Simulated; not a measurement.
# Bi2I6, RPBE: a self-consistent calculation at fixed positions

Program: an electronic-structure code (development build), plane waves with its own PAW datasets. The cell is a known structure type with other elements put in, then strained and with its atoms displaced. It was generated, and needn't be a real material.

## Input

Lengths are in Å, energies in eV and positions fractional. Keys for the starting density, mixing and convergence are left out.

```yaml
crystal:
  lattice:
    - [3.65393, 6.870724, -0.072706]
    - [-3.989578, 7.06451, -0.071995]
    - [0.11122, -4.722888, 7.015296]
  atoms:
    - { symbol: Bi, position: [0.186707, 0.210637, 0.545845] }
    - { symbol: Bi, position: [0.836418, 0.807848, 0.481112] }
    - { symbol: I, position: [0.439995, 0.065819, 0.232916] }
    - { symbol: I, position: [0.597178, 0.473667, 0.198046] }
    - { symbol: I, position: [0.136461, 0.694308, 0.302682] }
    - { symbol: I, position: [0.574562, 0.906995, 0.786616] }
    - { symbol: I, position: [0.205169, 0.589513, 0.729331] }
    - { symbol: I, position: [0.975268, 0.25507, 0.809514] }
kpoints:
  mp_grid: { grid: [3, 3, 3], shift: [0.5, 0.0, 0.0] }
magnetization:
  spin_polarized: false
scf:
  occupations: { method: fermi_dirac }
  lower_state_search: "off"
hamiltonian:
  pseudopotentials: { kind: paw }
  xc: rpbe
basis:
  ecutwfc: 420
```

## Result

- Free energy: -69958.2411 eV per cell, -8744.7801 eV per atom (its zero depends on the PAW datasets)
- Energy extrapolated to zero smearing: -69958.2390 eV per cell
- Valence electrons: 132
- k-points at the start of the run: 14
- Spin: not polarised

Electrons near each atom are the smooth valence density's integral over a sphere (radii in Å: Bi 1.40, I 1.40). The spheres may overlap, only waves up to 11 Å⁻¹ are summed, and the values aren't ionic charges.

| Atom | Electrons |
|---|---|
| Bi 1 | 12.58 |
| Bi 2 | 12.63 |
| I 3 | 15.05 |
| I 4 | 15.02 |
| I 5 | 15.07 |
| I 6 | 15.02 |
| I 7 | 15.16 |
| I 8 | 15.03 |

Long-wave Fourier components of the smooth valence density, as the integral over the cell of the density times exp(-iG·r), in electrons:

| h k l | d, Å | Re | Im |
|---|---|---|---|
| 0 0 1 | 6.966 | -16.4 | 2.15 |
| 1 1 -1 | 6.646 | 2.94 | -1.12 |
| 0 1 0 | 6.481 | 0.76 | 6.39 |
| 1 0 0 | 6.239 | 0.41 | -14.0 |
| 0 1 -1 | 5.748 | -12.0 | -14.9 |
| 1 1 0 | 5.736 | -19.9 | 6.93 |
| 1 0 -1 | 5.583 | -18.8 | -10.7 |
| 1 1 -2 | 4.222 | -4.68 | -0.32 |
| 0 1 1 | 4.132 | 2.86 | -5.01 |
| 1 0 1 | 4.065 | -13.0 | 27.0 |
| 1 2 -1 | 4.055 | -15.0 | -6.14 |
| 2 1 -1 | 3.881 | -14.7 | -13.7 |
| 1 -1 0 | 3.818 | -9.39 | 8.65 |
| 0 1 -2 | 3.582 | 16.9 | -13.1 |

This state isn't known to be the ground state.
